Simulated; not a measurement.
# S4N4C4Ca2, r2SCAN: a self-consistent calculation at fixed positions

Program: an electronic-structure code (development build), plane waves with its own PAW datasets. The cell is strained, with displaced atoms. It was generated, and needn't be a real material. It carries a charge of -1 e.

## Input

Lengths are in Å, energies in eV and positions fractional. Keys for the starting density, mixing and convergence are left out.

```yaml
crystal:
  lattice:
    - [5.145398, 3.387202, 0.204974]
    - [4.901384, -3.021901, 0.211866]
    - [-0.223472, 0.012724, -7.698941]
  atoms:
    - { symbol: S, position: [0.730995, 0.853501, 0.326387] }
    - { symbol: S, position: [0.139097, 0.264732, 0.170062] }
    - { symbol: S, position: [0.267511, 0.146159, 0.673639] }
    - { symbol: S, position: [0.855264, 0.73134, 0.825697] }
    - { symbol: "N", position: [0.772958, 0.343383, 0.550577] }
    - { symbol: "N", position: [0.66352, 0.227716, 0.945397] }
    - { symbol: "N", position: [0.228672, 0.65793, 0.448296] }
    - { symbol: "N", position: [0.336118, 0.771961, 0.055283] }
    - { symbol: C, position: [0.975882, 0.253945, 0.600845] }
    - { symbol: C, position: [0.756581, 0.016286, 0.897402] }
    - { symbol: C, position: [0.026069, 0.739384, 0.3954] }
    - { symbol: C, position: [0.25058, 0.97635, 0.100716] }
    - { symbol: Ca, position: [0.595676, 0.40682, 0.252875] }
    - { symbol: Ca, position: [0.409124, 0.593695, 0.747429] }
kpoints:
  mp_grid: { grid: [3, 4, 3], shift: [0.5, 0.0, 0.0] }
magnetization:
  spin_polarized: false
scf:
  occupations: { method: fermi_dirac }
  lower_state_search: "off"
hamiltonian:
  pseudopotentials: { kind: paw }
  xc: r2scan
total_charge: -1
basis:
  ecutwfc: 500
```

## Result

- Free energy: -9811.7818 eV per cell, -700.8416 eV per atom (its zero depends on the PAW datasets)
- Energy extrapolated to zero smearing: -9811.7182 eV per cell
- Valence electrons: 81
- k-points at the start of the run: 19
- Spin: not polarised

Electrons near each atom are the smooth valence density's integral over a sphere (radii in Å: S 1.32, N 1.02, C 1.06, Ca 1.40). The spheres may overlap, only waves up to 11 Å⁻¹ are summed, and the values aren't ionic charges.

| Atom | Electrons |
|---|---|
| S 1 | 5.57 |
| S 2 | 5.83 |
| S 3 | 5.59 |
| S 4 | 5.85 |
| N 5 | 5.36 |
| N 6 | 5.46 |
| N 7 | 5.34 |
| N 8 | 5.56 |
| C 9 | 4.72 |
| C 10 | 5.08 |
| C 11 | 4.70 |
| C 12 | 5.23 |
| Ca 13 | 8.40 |
| Ca 14 | 8.39 |

Long-wave Fourier components of the smooth valence density, as the integral over the cell of the density times exp(-iG·r), in electrons:

| h k l | d, Å | Re | Im |
|---|---|---|---|
| 0 0 1 | 7.683 | -0.30 | -0.02 |
| 1 0 0 | 5.582 | -5.25 | 0.25 |
| 0 1 0 | 5.216 | -5.98 | 0.16 |
| 1 1 0 | 5.005 | 15.2 | -0.56 |
| 1 0 -1 | 4.589 | -7.17 | 0.08 |
| 1 0 1 | 4.446 | -6.30 | -0.15 |
| 0 1 -1 | 4.403 | 8.21 | -0.02 |
| 1 1 -1 | 4.336 | 0.30 | 0.11 |
| 0 1 1 | 4.233 | 7.47 | 0.08 |
| 1 1 1 | 4.064 | -0.12 | -0.17 |
| 0 0 2 | 3.841 | -5.50 | -0.01 |
| 1 0 -2 | 3.215 | 19.4 | -0.25 |
| 1 -1 0 | 3.198 | -1.45 | 0.05 |
| 0 1 -2 | 3.158 | 17.8 | -0.08 |

This state isn't known to be the ground state.
